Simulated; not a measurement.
# V2O4, r2SCAN: a self-consistent calculation at fixed positions

Program: an electronic-structure code (development build), plane waves with its own PAW datasets. The cell is a known structure type with other elements put in, at an estimated volume. It was generated, and needn't be a real material.

## Input

Lengths are in Å, energies in eV and positions fractional. Keys for the starting density, mixing and convergence are left out.

```yaml
crystal:
  lattice:
    - [4.50367469, 0.0, 0.0]
    - [0.0, 4.50367469, 0.0]
    - [0.0, 0.0, 2.96049811]
  atoms:
    - { symbol: V, position: [0.0, 0.0, 0.0], spin: 1.0 }
    - { symbol: V, position: [0.5, 0.5, 0.5], spin: 1.0 }
    - { symbol: O, position: [0.304, 0.304, 0.0] }
    - { symbol: O, position: [0.696, 0.696, 0.0] }
    - { symbol: O, position: [0.804, 0.196, 0.5] }
    - { symbol: O, position: [0.196, 0.804, 0.5] }
kpoints:
  mp_grid: { grid: [4, 4, 6], shift: [0.0, 0.0, 0.0] }
magnetization:
  spin_polarized: true
scf:
  occupations: { method: fermi_dirac, width: 0.0368 }
hamiltonian:
  pseudopotentials: { kind: paw }
  xc: r2scan
basis:
  ecutwfc: 500
```

## Result

- Free energy: -8113.6713 eV per cell, -1352.2785 eV per atom (its zero depends on the PAW datasets)
- Energy extrapolated to zero smearing: -8113.6661 eV per cell
- Valence electrons: 50
- k-points at the start of the run: 24
- Spin: collinear
- Total spin moment of the cell: about 2.0 μB

Electrons near each atom are the smooth valence density's integral over a sphere (radii in Å: V 1.40, O 0.95). The spheres may overlap, only waves up to 11 Å⁻¹ are summed, and the values aren't ionic charges. The spin moments are the program's own, from other spheres that don't overlap.

| Atom | Electrons | Spin moment, μB |
|---|---|---|
| V 1 | 13.21 | 0.92 |
| V 2 | 13.21 | 0.92 |
| O 3 | 5.77 | -0.09 |
| O 4 | 5.77 | -0.09 |
| O 5 | 5.77 | -0.09 |
| O 6 | 5.77 | -0.09 |

Long-wave Fourier components of the smooth valence density, as its integral over the cell times exp(-iG·r), in electrons:

| h k l | d, Å | Re | Im |
|---|---|---|---|
| 1 1 0 | 3.185 | 18.9 | 0.00 |
| 1 -1 0 | 3.185 | 18.9 | 0.00 |
| 0 1 1 | 2.474 | 8.85 | 0.00 |
| 0 1 -1 | 2.474 | 8.85 | 0.00 |
| 1 0 1 | 2.474 | 8.85 | 0.00 |
| 1 0 -1 | 2.474 | 8.85 | 0.00 |
| 0 2 0 | 2.252 | 1.96 | 0.00 |
| 2 0 0 | 2.252 | 1.96 | 0.00 |
| 1 1 1 | 2.168 | -12.0 | 0.00 |
| 1 1 -1 | 2.168 | -12.0 | 0.00 |
| 1 -1 1 | 2.168 | 12.0 | 0.00 |
| 1 -1 -1 | 2.168 | 12.0 | 0.00 |
| 1 2 0 | 2.014 | 7.22 | 0.00 |
| 1 -2 0 | 2.014 | -7.22 | 0.00 |

This state isn't known to be the ground state.
